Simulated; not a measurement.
# TiRb2F6, BLYP +U: a self-consistent calculation at fixed positions

Program: an electronic-structure code (development build), plane waves with its own PAW datasets. The cell is a known structure type with other elements put in, at an estimated volume. It was generated, and needn't be a real material.

## Input

Lengths are in Å, energies in eV and positions fractional. Keys for the starting density, mixing and convergence are left out.

```yaml
crystal:
  lattice:
    - [6.088328, 0.0, 0.0]
    - [-3.044164, 5.272651, 0.0]
    - [0.0, 0.0, 4.903588]
  atoms:
    - { symbol: Ti, position: [0.0, 0.0, 0.0] }
    - { symbol: Rb, position: [0.6667, 0.3333, 0.3072] }
    - { symbol: Rb, position: [0.3333, 0.6667, 0.6928] }
    - { symbol: F, position: [0.144, 0.856, 0.2083] }
    - { symbol: F, position: [0.144, 0.288, 0.2083] }
    - { symbol: F, position: [0.712, 0.856, 0.2083] }
    - { symbol: F, position: [0.856, 0.144, 0.7917] }
    - { symbol: F, position: [0.288, 0.144, 0.7917] }
    - { symbol: F, position: [0.856, 0.712, 0.7917] }
kpoints:
  mp_grid: { grid: [4, 4, 4], shift: [0.0, 0.0, 0.5] }
magnetization:
  spin_polarized: false
scf:
  occupations: { method: gaussian, width: 0.2353 }
  lower_state_search: "off"
hamiltonian:
  pseudopotentials: { kind: paw }
  xc: blyp
  hubbard:
    projectors: all-electron-ortho-atomic
    sites: [{ species: Ti, l: d, u_eff: 5.77 }]
basis:
  ecutwfc: 420
```

## Result

- Free energy: -13938.5519 eV per cell, -1548.7280 eV per atom (its zero depends on the PAW datasets)
- Energy extrapolated to zero smearing: -13938.5519 eV per cell
- Valence electrons: 72
- k-points at the start of the run: 20
- Spin: not polarised

Electrons near each atom are the smooth valence density's integral over a sphere (radii in Å: Ti 1.40, Rb 1.40, F 0.96). The spheres may overlap, only waves up to 11 Å⁻¹ are summed, and the values aren't ionic charges.

| Atom | Electrons |
|---|---|
| Ti 1 | 12.90 |
| Rb 2 | 7.43 |
| Rb 3 | 7.43 |
| F 4 | 6.76 |
| F 5 | 6.76 |
| F 6 | 6.76 |
| F 7 | 6.76 |
| F 8 | 6.76 |
| F 9 | 6.76 |

Eigenvalues of the Hubbard occupation matrices (for one spin):

- Ti 1 3d: 0.14 0.15 0.15 0.26 0.26

Long-wave Fourier components of the smooth valence density, as its integral over the cell times exp(-iG·r), in electrons:

| h k l | d, Å | Re | Im |
|---|---|---|---|
| 0 1 0 | 5.273 | 16.0 | 0.00 |
| 1 0 0 | 5.273 | 16.0 | 0.00 |
| 1 -1 0 | 5.273 | 16.0 | 0.00 |
| 0 0 1 | 4.904 | 14.8 | 0.00 |
| 0 1 1 | 3.591 | 11.4 | 0.00 |
| 0 1 -1 | 3.591 | 14.0 | 0.00 |
| 1 0 1 | 3.591 | 14.0 | 0.00 |
| 1 0 -1 | 3.591 | 11.4 | 0.00 |
| 1 -1 1 | 3.591 | 11.5 | 0.00 |
| 1 -1 -1 | 3.591 | 14.0 | 0.00 |
| 1 1 0 | 3.044 | 6.44 | 0.00 |
| 1 -2 0 | 3.044 | 6.44 | 0.00 |
| 2 -1 0 | 3.044 | 6.44 | 0.00 |
| 0 2 0 | 2.636 | -11.1 | 0.00 |

This state isn't known to be the ground state.
